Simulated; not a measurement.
# Se5Zr2, r2SCAN: a self-consistent calculation at fixed positions

Program: an electronic-structure code (development build), plane waves with its own PAW datasets. The cell is a crystal's, with a point defect. It was generated, and needn't be a real material.

## Input

Lengths are in Å, energies in eV and positions fractional. Keys for the starting density, mixing and convergence are left out.

```yaml
crystal:
  lattice:
    - [5.385787, 0.014758, -0.003824]
    - [0.010224, 3.729475, -0.009123]
    - [-1.230331, -0.02614, 9.21339]
  atoms:
    - { symbol: Se, position: [0.74115, 0.248391, 0.553498] }
    - { symbol: Se, position: [0.224879, 0.757597, 0.444414] }
    - { symbol: Zr, position: [0.280853, 0.231319, 0.661145] }
    - { symbol: Zr, position: [0.714802, 0.744633, 0.336109] }
    - { symbol: Se, position: [0.428647, 0.253821, 0.179234] }
    - { symbol: Se, position: [0.901259, 0.24105, 0.171448] }
    - { symbol: Se, position: [0.110797, 0.723392, 0.834412] }
kpoints:
  mp_grid: { grid: [4, 5, 2], shift: [0.5, 0.5, 0.5] }
magnetization:
  spin_polarized: false
scf:
  occupations: { method: gaussian, width: 0.0382 }
  lower_state_search: "off"
hamiltonian:
  pseudopotentials: { kind: paw }
  xc: r2scan
basis:
  ecutwfc: 500
```

## Result

- Free energy: -35789.0005 eV per cell, -5112.7144 eV per atom (its zero depends on the PAW datasets)
- Energy extrapolated to zero smearing: -35789.0005 eV per cell
- Valence electrons: 104
- k-points at the start of the run: 20
- Spin: not polarised

Electrons near each atom are the smooth valence density's integral over a sphere (radii in Å: Se 1.40, Zr 1.40). The spheres may overlap, only waves up to 11 Å⁻¹ are summed, and the values aren't ionic charges.

| Atom | Electrons |
|---|---|
| Se 1 | 15.17 |
| Se 2 | 15.17 |
| Zr 3 | 9.83 |
| Zr 4 | 10.00 |
| Se 5 | 15.00 |
| Se 6 | 15.01 |
| Se 7 | 14.99 |

Long-wave Fourier components of the smooth valence density, as its integral over the cell times exp(-iG·r), in electrons:

| h k l | d, Å | Re | Im |
|---|---|---|---|
| 0 0 1 | 9.212 | -18.6 | -14.3 |
| 1 0 0 | 5.338 | 7.29 | -6.79 |
| 1 0 -1 | 4.911 | -8.91 | -13.1 |
| 0 0 2 | 4.606 | -9.06 | -9.48 |
| 1 0 1 | 4.373 | 19.3 | 6.25 |
| 1 0 -2 | 3.742 | -12.6 | -6.69 |
| 0 1 0 | 3.729 | -0.36 | -12.1 |
| 0 1 -1 | 3.463 | 9.95 | -3.19 |
| 0 1 1 | 3.451 | -13.5 | -5.86 |
| 1 0 2 | 3.278 | 10.4 | 12.4 |
| 0 0 3 | 3.071 | -32.2 | 4.03 |
| 1 1 0 | 3.064 | 18.4 | 11.8 |
| 1 -1 0 | 3.050 | -19.7 | -11.1 |
| 1 1 -1 | 2.980 | -2.42 | 1.06 |

This state isn't known to be the ground state.
